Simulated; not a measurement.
# Ag4Zn4O4, r2SCAN: a self-consistent calculation at fixed positions

Program: an electronic-structure code (development build), plane waves with its own PAW datasets. The cell is a known structure type with other elements put in, then strained and with its atoms displaced. It was generated, and needn't be a real material.

## Input

Lengths are in Å, energies in eV and positions fractional. Keys for the starting density, mixing and convergence are left out.

```yaml
crystal:
  lattice:
    - [-0.014194, 0.010637, 4.566163]
    - [4.597502, -4.705803, 2.257481]
    - [4.559931, 4.654038, -2.286749]
  atoms:
    - { symbol: Ag, position: [0.172242, 0.999797, 0.310476] }
    - { symbol: Ag, position: [0.163522, 0.688745, 0.010099] }
    - { symbol: Ag, position: [0.850931, 0.994548, 0.682986] }
    - { symbol: Ag, position: [0.851937, 0.315025, 0.999969] }
    - { symbol: Zn, position: [0.50473, 0.642011, 0.664516] }
    - { symbol: Zn, position: [0.15607, 0.341687, 0.654752] }
    - { symbol: Zn, position: [0.517443, 0.350235, 0.340515] }
    - { symbol: Zn, position: [0.835042, 0.661259, 0.339411] }
    - { symbol: O, position: [0.006609, 0.309735, 0.30237] }
    - { symbol: O, position: [0.314747, 0.69268, 0.288249] }
    - { symbol: O, position: [0.965188, 0.703495, 0.69874] }
    - { symbol: O, position: [0.692184, 0.310931, 0.687406] }
kpoints:
  mp_grid: { grid: [5, 3, 3], shift: [0.0, 0.0, 0.0] }
magnetization:
  spin_polarized: false
scf:
  occupations: { method: fermi_dirac }
  lower_state_search: "off"
hamiltonian:
  pseudopotentials: { kind: paw }
  xc: r2scan
basis:
  ecutwfc: 500
```

## Result

- Free energy: -45982.8294 eV per cell, -3831.9024 eV per atom (its zero depends on the PAW datasets)
- Energy extrapolated to zero smearing: -45982.7563 eV per cell
- Valence electrons: 148
- k-points at the start of the run: 23
- Spin: not polarised

Electrons near each atom are the smooth valence density's integral over a sphere (radii in Å: Ag 1.40, Zn 1.40, O 0.95). The spheres may overlap, only waves up to 11 Å⁻¹ are summed, and the values aren't ionic charges.

| Atom | Electrons |
|---|---|
| Ag 1 | 18.27 |
| Ag 2 | 18.62 |
| Ag 3 | 18.34 |
| Ag 4 | 18.34 |
| Zn 5 | 11.00 |
| Zn 6 | 10.97 |
| Zn 7 | 10.98 |
| Zn 8 | 10.98 |
| O 9 | 5.67 |
| O 10 | 5.76 |
| O 11 | 5.69 |
| O 12 | 5.66 |

Long-wave Fourier components of the smooth valence density, as its integral over the cell times exp(-iG·r), in electrons:

| h k l | d, Å | Re | Im |
|---|---|---|---|
| 0 1 0 | 6.586 | -11.6 | 0.75 |
| 0 0 1 | 6.513 | -9.50 | -1.65 |
| 0 1 -1 | 4.685 | -10.8 | 1.11 |
| 0 1 1 | 4.578 | -8.82 | 1.15 |
| 1 0 0 | 4.112 | 30.0 | 0.62 |
| 1 1 -1 | 4.097 | 31.9 | -0.39 |
| 1 0 -1 | 4.096 | 33.0 | -3.76 |
| 1 1 0 | 4.076 | 30.6 | -3.31 |
| 0 2 0 | 3.293 | -18.1 | 2.10 |
| 0 0 2 | 3.256 | -21.5 | -3.54 |
| 1 -1 0 | 3.098 | -2.55 | -1.17 |
| 1 2 -1 | 3.076 | -2.00 | 0.82 |
| 1 -1 -1 | 3.075 | -6.77 | -2.52 |
| 1 0 1 | 3.074 | -6.00 | -0.96 |

This state isn't known to be the ground state.
